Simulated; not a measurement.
# Zr2Ti2As2, PBE: a self-consistent calculation at fixed positions

Program: an electronic-structure code (development build), plane waves with its own PAW datasets. The cell is strained, with displaced atoms. It was generated, and needn't be a real material.

## Input

Lengths are in Å, energies in eV and positions fractional. Keys for the starting density, mixing and convergence are left out.

```yaml
crystal:
  lattice:
    - [-0.186589, 3.70432, -0.03678]
    - [3.874503, -0.186589, 0.012302]
    - [1.819951, 1.830635, -7.318596]
  atoms:
    - { symbol: Zr, position: [0.298129, 0.341457, 0.348385] }
    - { symbol: Zr, position: [0.677464, 0.634326, 0.639975] }
    - { symbol: Ti, position: [0.495068, 0.027356, 0.987035], spin: 1, spin_axis: [0.17191, 0.60372, -0.77844] }
    - { symbol: Ti, position: [0.987281, 0.4722, 0.999568], spin: 1, spin_axis: [-0.2575, 0.26126, 0.93029] }
    - { symbol: As, position: [0.11402, 0.180175, 0.735583] }
    - { symbol: As, position: [0.834945, 0.833134, 0.248234] }
kpoints:
  mp_grid: { grid: [5, 5, 3], shift: [0.0, 0.5, 0.0] }
magnetization:
  noncollinear: true
  spin_orbit: false
scf:
  occupations: { method: fermi_dirac, width: 0.0111 }
hamiltonian:
  pseudopotentials: { kind: paw }
  xc: pbe
basis:
  ecutwfc: 420
```

## Result

- Free energy: -23083.7891 eV per cell, -3847.2982 eV per atom (its zero depends on the PAW datasets)
- Energy extrapolated to zero smearing: -23083.7883 eV per cell
- Valence electrons: 78
- k-points at the start of the run: 38
- Spin: spinor wavefunctions, with every site's spin moment under 0.01 μB

Electrons near each atom are the smooth valence density's integral over a sphere (radii in Å: Zr 1.40, Ti 1.40, As 1.40). The spheres may overlap, only waves up to 11 Å⁻¹ are summed, and the values aren't ionic charges.

| Atom | Electrons |
|---|---|
| Zr 1 | 10.15 |
| Zr 2 | 10.20 |
| Ti 3 | 11.27 |
| Ti 4 | 11.25 |
| As 5 | 14.62 |
| As 6 | 14.54 |

Long-wave Fourier components of the smooth valence density, as its integral over the cell times exp(-iG·r), in electrons:

| h k l | d, Å | Re | Im |
|---|---|---|---|
| 0 0 1 | 7.305 | 7.94 | 0.40 |
| 0 1 0 | 3.737 | 1.41 | -4.13 |
| 0 1 1 | 3.728 | 16.0 | -2.58 |
| 0 0 2 | 3.653 | -9.28 | -1.15 |
| 1 0 1 | 3.595 | 8.90 | 2.41 |
| 1 0 0 | 3.562 | 8.70 | 2.30 |
| 0 1 -1 | 3.033 | -6.53 | -0.97 |
| 0 1 2 | 3.018 | 0.26 | -0.40 |
| 1 0 2 | 2.969 | -1.99 | -2.68 |
| 1 0 -1 | 2.914 | -4.67 | -0.36 |
| 1 -1 0 | 2.809 | 15.4 | 3.07 |
| 1 -1 1 | 2.638 | -21.0 | -2.51 |
| 1 -1 -1 | 2.606 | -17.7 | 0.63 |
| 1 1 1 | 2.546 | 13.4 | 3.36 |

This state isn't known to be the ground state.
